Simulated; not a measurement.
# Si2Ru3Pr, PBE +U: a self-consistent calculation at fixed positions

Program: an electronic-structure code (development build), plane waves with its own PAW datasets. The cell is a known structure type with other elements put in, then strained and with its atoms displaced. It was generated, and needn't be a real material.

## Input

Lengths are in Å, energies in eV and positions fractional. Keys for the starting density, mixing and convergence are left out.

```yaml
crystal:
  lattice:
    - [6.111476, 0.005787, -0.111572]
    - [-3.050727, 5.145561, 0.051223]
    - [-0.060401, -0.002852, 3.404277]
  atoms:
    - { symbol: Si, position: [0.329482, 0.656272, 0.991949] }
    - { symbol: Si, position: [0.675263, 0.343619, 0.027695] }
    - { symbol: Ru, position: [0.517963, 0.026203, 0.490077], spin: 2.0 }
    - { symbol: Ru, position: [0.525494, 0.543305, 0.415837], spin: -2.0 }
    - { symbol: Ru, position: [0.999379, 0.505481, 0.54615], spin: 2.0 }
    - { symbol: Pr, position: [0.962143, 0.979562, 0.008598], spin: -2.0 }
kpoints:
  mp_grid: { grid: [4, 4, 5], shift: [0.5, 0.5, 0.5] }
magnetization:
  spin_polarized: true
scf:
  occupations: { method: gaussian, width: 0.0739 }
hamiltonian:
  pseudopotentials: { kind: paw }
  xc: pbe
  hubbard:
    sites: [{ species: Pr, l: f, u_eff: 4.2 }]
    projectors: all-electron-ortho-atomic
basis:
  ecutwfc: 420
```

## Result

- Free energy: -25844.0506 eV per cell, -4307.3418 eV per atom (its zero depends on the PAW datasets)
- Energy extrapolated to zero smearing: -25844.0459 eV per cell
- Valence electrons: 69
- k-points at the start of the run: 40
- Spin: collinear
- Total spin moment of the cell: about -1.8 μB

Electrons near each atom are the smooth valence density's integral over a sphere (radii in Å: Si 1.40, Ru 1.40, Pr 1.40). The spheres may overlap, only waves up to 11 Å⁻¹ are summed, and the values aren't ionic charges. The spin moments are the program's own, from other spheres that don't overlap.

| Atom | Electrons | Spin moment, μB |
|---|---|---|
| Si 1 | 4.09 | 0.00 |
| Si 2 | 4.10 | 0.00 |
| Ru 3 | 15.26 | 0.04 |
| Ru 4 | 15.42 | 0.08 |
| Ru 5 | 15.32 | 0.14 |
| Pr 6 | 10.34 | -2.02 |

Eigenvalues of the Hubbard occupation matrices (spin up; spin down):

- Pr 6 4f: 0.00 0.01 0.01 0.01 0.01 0.01 0.01; 0.01 0.01 0.01 0.02 0.02 0.99 1.00

Long-wave Fourier components of the smooth valence density, as its integral over the cell times exp(-iG·r), in electrons:

| h k l | d, Å | Re | Im |
|---|---|---|---|
| 1 0 0 | 5.258 | -6.44 | 6.03 |
| 1 -1 0 | 5.249 | -6.61 | 1.38 |
| 0 1 0 | 5.148 | -6.63 | 3.07 |
| 0 0 1 | 3.403 | -20.8 | -3.64 |
| 2 -1 0 | 3.054 | -2.43 | 1.33 |
| 1 1 0 | 2.995 | -3.02 | 0.95 |
| 1 -2 0 | 2.990 | -1.27 | -5.23 |
| 1 0 -1 | 2.899 | 11.4 | -9.00 |
| 1 -1 -1 | 2.895 | 14.2 | 7.64 |
| 0 1 -1 | 2.841 | 10.5 | -1.35 |
| 0 1 1 | 2.837 | 12.3 | 0.84 |
| 1 -1 1 | 2.817 | 14.6 | -6.43 |
| 1 0 1 | 2.816 | 13.2 | 6.51 |
| 2 0 0 | 2.629 | 27.8 | -2.37 |

This state isn't known to be the ground state. An open f shell has many self-consistent states, and a run often ends in a higher one.
